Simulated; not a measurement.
# B12, r2SCAN: a self-consistent calculation at fixed positions

Program: an electronic-structure code (development build), plane waves with its own PAW datasets. The cell is strained, with displaced atoms. It was generated, and needn't be a real material.

## Input

Lengths are in Å, energies in eV and positions fractional. Keys for the starting density, mixing and convergence are left out.

```yaml
crystal:
  lattice:
    - [4.92784, -0.127889, 0.101562]
    - [-2.574675, 4.234845, 0.05385]
    - [-2.414154, 1.557363, 4.311685]
  atoms:
    - { symbol: B, position: [0.010304, 0.993941, 0.662521] }
    - { symbol: B, position: [0.0255, 0.337021, 0.688528] }
    - { symbol: B, position: [0.656953, 0.988, 0.6936] }
    - { symbol: B, position: [0.97584, 0.995429, 0.31953] }
    - { symbol: B, position: [0.345608, 0.992641, 0.329808] }
    - { symbol: B, position: [0.993134, 0.648894, 0.331239] }
    - { symbol: B, position: [0.193318, 0.765645, 0.072275] }
    - { symbol: B, position: [0.224576, 0.380946, 0.052335] }
    - { symbol: B, position: [0.636589, 0.768723, 0.072666] }
    - { symbol: B, position: [0.766631, 0.207388, 0.93538] }
    - { symbol: B, position: [0.351992, 0.216962, 0.928588] }
    - { symbol: B, position: [0.782576, 0.635898, 0.94022] }
kpoints:
  mp_grid: { grid: [5, 5, 4], shift: [0.0, 0.0, 0.5] }
magnetization:
  spin_polarized: false
scf:
  occupations: { method: fermi_dirac }
  lower_state_search: "off"
hamiltonian:
  pseudopotentials: { kind: paw }
  xc: r2scan
basis:
  ecutwfc: 500
```

## Result

- Free energy: -1877.3166 eV per cell, -156.4430 eV per atom (its zero depends on the PAW datasets)
- Energy extrapolated to zero smearing: -1877.3165 eV per cell
- Valence electrons: 36
- k-points at the start of the run: 50
- Spin: not polarised

Electrons near each atom are the smooth valence density's integral over a sphere (radii in Å: B 1.15). The spheres may overlap, only waves up to 11 Å⁻¹ are summed, and the values aren't ionic charges.

| Atom | Electrons |
|---|---|
| B 1 | 3.52 |
| B 2 | 3.78 |
| B 3 | 3.63 |
| B 4 | 3.59 |
| B 5 | 3.49 |
| B 6 | 3.77 |
| B 7 | 3.47 |
| B 8 | 3.43 |
| B 9 | 3.61 |
| B 10 | 3.32 |
| B 11 | 3.54 |
| B 12 | 3.58 |

Long-wave Fourier components of the smooth valence density, as its integral over the cell times exp(-iG·r), in electrons:

| h k l | d, Å | Re | Im |
|---|---|---|---|
| 0 0 1 | 4.321 | 5.54 | 0.12 |
| 1 -1 -1 | 4.101 | 5.33 | -0.20 |
| 1 0 0 | 4.014 | 4.90 | -0.03 |
| 0 1 0 | 3.906 | 4.28 | 0.51 |
| 1 -1 0 | 3.624 | 1.13 | 0.28 |
| 0 1 1 | 3.586 | 1.21 | 0.11 |
| 1 0 -1 | 3.396 | 0.32 | 0.36 |
| 1 0 1 | 2.631 | -4.09 | 0.02 |
| 1 -1 -2 | 2.583 | -3.53 | -0.08 |
| 0 1 -1 | 2.497 | -4.58 | -0.18 |
| 1 -2 -1 | 2.475 | -1.92 | -0.07 |
| 2 -1 -1 | 2.460 | -2.24 | -0.65 |
| 1 1 0 | 2.363 | -1.90 | 0.51 |
| 0 1 2 | 2.252 | -1.28 | 0.15 |

This state isn't known to be the ground state.
